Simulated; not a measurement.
# Cu4As4S4, r2SCAN: a self-consistent calculation at fixed positions

Program: an electronic-structure code (development build), plane waves with its own PAW datasets. The cell matches entry 9014265 of the Crystallography Open Database, at 0.991 times its volume per atom.

## Input

Lengths are in Å, energies in eV and positions fractional. Keys for the starting density, mixing and convergence are left out.

```yaml
crystal:
  lattice:
    - [11.32091941, 0.0, 0.0]
    - [0.0, 3.74240327, 0.0]
    - [0.0, 0.0, 5.43615477]
  atoms:
    - { symbol: Cu, position: [0.1732, 0.25, 0.061] }
    - { symbol: Cu, position: [0.3268, 0.75, 0.561] }
    - { symbol: Cu, position: [0.6732, 0.25, 0.439] }
    - { symbol: Cu, position: [0.8268, 0.75, 0.939] }
    - { symbol: As, position: [0.0146, 0.25, 0.352] }
    - { symbol: As, position: [0.4854, 0.75, 0.852] }
    - { symbol: As, position: [0.5146, 0.25, 0.148] }
    - { symbol: As, position: [0.9854, 0.75, 0.648] }
    - { symbol: S, position: [0.1651, 0.75, 0.817] }
    - { symbol: S, position: [0.3349, 0.25, 0.317] }
    - { symbol: S, position: [0.6651, 0.75, 0.683] }
    - { symbol: S, position: [0.8349, 0.25, 0.183] }
kpoints:
  mp_grid: { grid: [2, 5, 4], shift: [0.0, 0.5, 0.5] }
magnetization:
  spin_polarized: false
scf:
  occupations: { method: fermi_dirac }
  lower_state_search: "off"
hamiltonian:
  pseudopotentials: { kind: paw }
  xc: r2scan
basis:
  ecutwfc: 500
```

## Result

- Free energy: -49609.3533 eV per cell, -4134.1128 eV per atom (its zero depends on the PAW datasets)
- Energy extrapolated to zero smearing: -49609.3493 eV per cell
- Valence electrons: 160
- k-points at the start of the run: 12
- Spin: not polarised

Electrons near each atom are the smooth valence density's integral over a sphere (radii in Å: Cu 1.40, As 1.40, S 1.32). The spheres may overlap, only waves up to 11 Å⁻¹ are summed, and the values aren't ionic charges.

| Atom | Electrons |
|---|---|
| Cu 1 | 18.80 |
| Cu 2 | 18.80 |
| Cu 3 | 18.80 |
| Cu 4 | 18.80 |
| As 5 | 14.22 |
| As 6 | 14.22 |
| As 7 | 14.22 |
| As 8 | 14.22 |
| S 9 | 5.52 |
| S 10 | 5.52 |
| S 11 | 5.52 |
| S 12 | 5.52 |

Long-wave Fourier components of the smooth valence density, as its integral over the cell times exp(-iG·r), in electrons:

| h k l | d, Å | Re | Im |
|---|---|---|---|
| 2 0 0 | 5.660 | 2.49 | 0.00 |
| 1 0 1 | 4.901 | 3.07 | 0.00 |
| 1 0 -1 | 4.901 | 3.07 | 0.00 |
| 2 0 1 | 3.921 | -14.9 | 0.00 |
| 2 0 -1 | 3.921 | 14.9 | 0.00 |
| 2 1 0 | 3.122 | -46.6 | 0.00 |
| 2 -1 0 | 3.122 | 46.6 | 0.00 |
| 3 0 1 | 3.100 | -82.6 | 0.00 |
| 3 0 -1 | 3.100 | -82.6 | 0.00 |
| 0 1 1 | 3.083 | -64.6 | 0.00 |
| 0 1 -1 | 3.083 | 64.6 | 0.00 |
| 1 1 1 | 2.974 | -42.0 | 0.00 |
| 1 1 -1 | 2.974 | -42.0 | 0.00 |
| 1 -1 1 | 2.974 | 42.0 | 0.00 |

This state isn't known to be the ground state.
